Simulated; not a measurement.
# SeRb2Cl6, a composed functional: a self-consistent calculation at fixed positions

Program: an electronic-structure code (development build), plane waves with its own PAW datasets. The cell is disordered. It was generated, and needn't be a real material.

## Input

Lengths are in Å, energies in eV and positions fractional. Keys for the starting density, mixing and convergence are left out.

```yaml
crystal:
  lattice:
    - [6.231098, 0.54616, 0.55078]
    - [0.45269, 6.477722, 0.911435]
    - [-0.231431, -0.091136, 6.597438]
  atoms:
    - { symbol: Se, position: [0.329807, 0.889271, 0.225043] }
    - { symbol: Rb, position: [0.860663, 0.666504, 0.350179] }
    - { symbol: Rb, position: [0.420649, 0.266898, 0.537857] }
    - { symbol: Cl, position: [0.047709, 0.928919, 0.918827] }
    - { symbol: Cl, position: [0.950205, 0.128922, 0.464683] }
    - { symbol: Cl, position: [0.679011, 0.844308, 0.823389] }
    - { symbol: Cl, position: [0.010234, 0.488219, 0.868471] }
    - { symbol: Cl, position: [0.301359, 0.769935, 0.6351] }
    - { symbol: Cl, position: [0.556707, 0.507744, 0.00667] }
kpoints:
  mp_grid: { grid: [3, 3, 3], shift: [0.5, 0.5, 0.5] }
magnetization:
  spin_polarized: false
scf:
  occupations: { method: fermi_dirac }
  lower_state_search: "off"
hamiltonian:
  pseudopotentials: { kind: paw }
  xc: { exchange: r2scan, correlation: pbe }
basis:
  ecutwfc: 500
```

## Result

- Free energy: -18538.2958 eV per cell, -2059.8106 eV per atom (its zero depends on the PAW datasets)
- Energy extrapolated to zero smearing: -18538.1427 eV per cell
- Valence electrons: 76
- k-points at the start of the run: 14
- Spin: not polarised

Electrons near each atom are the smooth valence density's integral over a sphere (radii in Å: Se 1.40, Rb 1.40, Cl 1.28). The spheres may overlap, only waves up to 11 Å⁻¹ are summed, and the values aren't ionic charges.

| Atom | Electrons |
|---|---|
| Se 1 | 14.51 |
| Rb 2 | 7.46 |
| Rb 3 | 7.46 |
| Cl 4 | 6.03 |
| Cl 5 | 6.15 |
| Cl 6 | 6.05 |
| Cl 7 | 6.08 |
| Cl 8 | 6.07 |
| Cl 9 | 6.05 |

Long-wave Fourier components of the smooth valence density, as the integral over the cell of the density times exp(-iG·r), in electrons:

| h k l | d, Å | Re | Im |
|---|---|---|---|
| 0 0 1 | 6.549 | -0.87 | -2.65 |
| 0 1 0 | 6.422 | 8.27 | 17.2 |
| 1 0 0 | 6.188 | -1.07 | -8.92 |
| 0 1 1 | 4.877 | 1.18 | 1.65 |
| 1 1 0 | 4.867 | 3.06 | -11.8 |
| 1 0 1 | 4.571 | -5.84 | 6.22 |
| 1 0 -1 | 4.428 | 6.00 | -1.70 |
| 0 1 -1 | 4.340 | -8.06 | 14.7 |
| 1 1 1 | 4.136 | -10.8 | -6.86 |
| 1 -1 0 | 4.135 | -3.49 | -9.06 |
| 1 1 -1 | 3.711 | 13.8 | -2.65 |
| 1 -1 -1 | 3.583 | 9.62 | -6.81 |
| 1 -1 1 | 3.415 | -8.81 | 6.76 |
| 0 0 2 | 3.274 | -1.74 | 6.30 |

This state isn't known to be the ground state.
